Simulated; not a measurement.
# S4Ge4Ni4, r2SCAN: a self-consistent calculation at fixed positions

Program: an electronic-structure code (development build), plane waves with its own PAW datasets. The cell is a known structure type with other elements put in, then strained and with its atoms displaced. It was generated, and needn't be a real material.

## Input

Lengths are in Å, energies in eV and positions fractional. Keys for the starting density, mixing and convergence are left out.

```yaml
crystal:
  lattice:
    - [5.899036, -0.274811, -0.15908]
    - [-0.274811, 5.697009, -0.25378]
    - [-0.15908, -0.25378, 5.590719]
  atoms:
    - { symbol: S, position: [0.654354, 0.662885, 0.659354] }
    - { symbol: S, position: [0.83506, 0.349096, 0.118127] }
    - { symbol: S, position: [0.160457, 0.83559, 0.356146] }
    - { symbol: S, position: [0.323069, 0.112391, 0.833504] }
    - { symbol: Ge, position: [0.390679, 0.396547, 0.394189] }
    - { symbol: Ge, position: [0.113, 0.577578, 0.897763] }
    - { symbol: Ge, position: [0.900919, 0.082663, 0.590192] }
    - { symbol: Ge, position: [0.588932, 0.892903, 0.101357] }
    - { symbol: Ni, position: [0.004225, 0.00731, 0.97838] }
    - { symbol: Ni, position: [0.495723, 0.988224, 0.478496] }
    - { symbol: Ni, position: [0.472417, 0.490265, 0.01764] }
    - { symbol: Ni, position: [0.003481, 0.489144, 0.510184] }
kpoints:
  mp_grid: { grid: [3, 3, 3], shift: [0.0, 0.5, 0.0] }
magnetization:
  spin_polarized: false
scf:
  occupations: { method: fermi_dirac }
  lower_state_search: "off"
hamiltonian:
  pseudopotentials: { kind: paw }
  xc: r2scan
basis:
  ecutwfc: 500
```

## Result

- Free energy: -44217.9379 eV per cell, -3684.8282 eV per atom (its zero depends on the PAW datasets)
- Energy extrapolated to zero smearing: -44217.8788 eV per cell
- Valence electrons: 152
- k-points at the start of the run: 14
- Spin: not polarised

Electrons near each atom are the smooth valence density's integral over a sphere (radii in Å: S 1.32, Ge 1.40, Ni 1.38). The spheres may overlap, only waves up to 11 Å⁻¹ are summed, and the values aren't ionic charges.

| Atom | Electrons |
|---|---|
| S 1 | 5.36 |
| S 2 | 5.39 |
| S 3 | 5.47 |
| S 4 | 5.49 |
| Ge 5 | 12.88 |
| Ge 6 | 13.00 |
| Ge 7 | 12.95 |
| Ge 8 | 12.95 |
| Ni 9 | 17.91 |
| Ni 10 | 18.10 |
| Ni 11 | 17.96 |
| Ni 12 | 17.89 |

Long-wave Fourier components of the smooth valence density, as its integral over the cell times exp(-iG·r), in electrons:

| h k l | d, Å | Re | Im |
|---|---|---|---|
| 1 0 0 | 5.870 | -0.22 | -6.54 |
| 0 1 0 | 5.659 | 0.40 | -0.63 |
| 0 0 1 | 5.566 | -0.03 | -0.54 |
| 1 -1 0 | 4.291 | 0.33 | 20.6 |
| 1 0 -1 | 4.170 | -0.88 | -23.9 |
| 0 1 -1 | 4.169 | -2.23 | 9.67 |
| 1 0 1 | 3.920 | -1.41 | 19.1 |
| 1 1 0 | 3.888 | -1.55 | 12.9 |
| 0 1 1 | 3.795 | -2.32 | 11.8 |
| 1 -1 1 | 3.442 | 31.9 | 1.19 |
| 1 1 -1 | 3.358 | 32.0 | -1.33 |
| 1 -1 -1 | 3.357 | 31.9 | 1.43 |
| 1 1 1 | 3.040 | 33.0 | 4.15 |
| 2 0 0 | 2.935 | 58.8 | 3.96 |

This state isn't known to be the ground state.
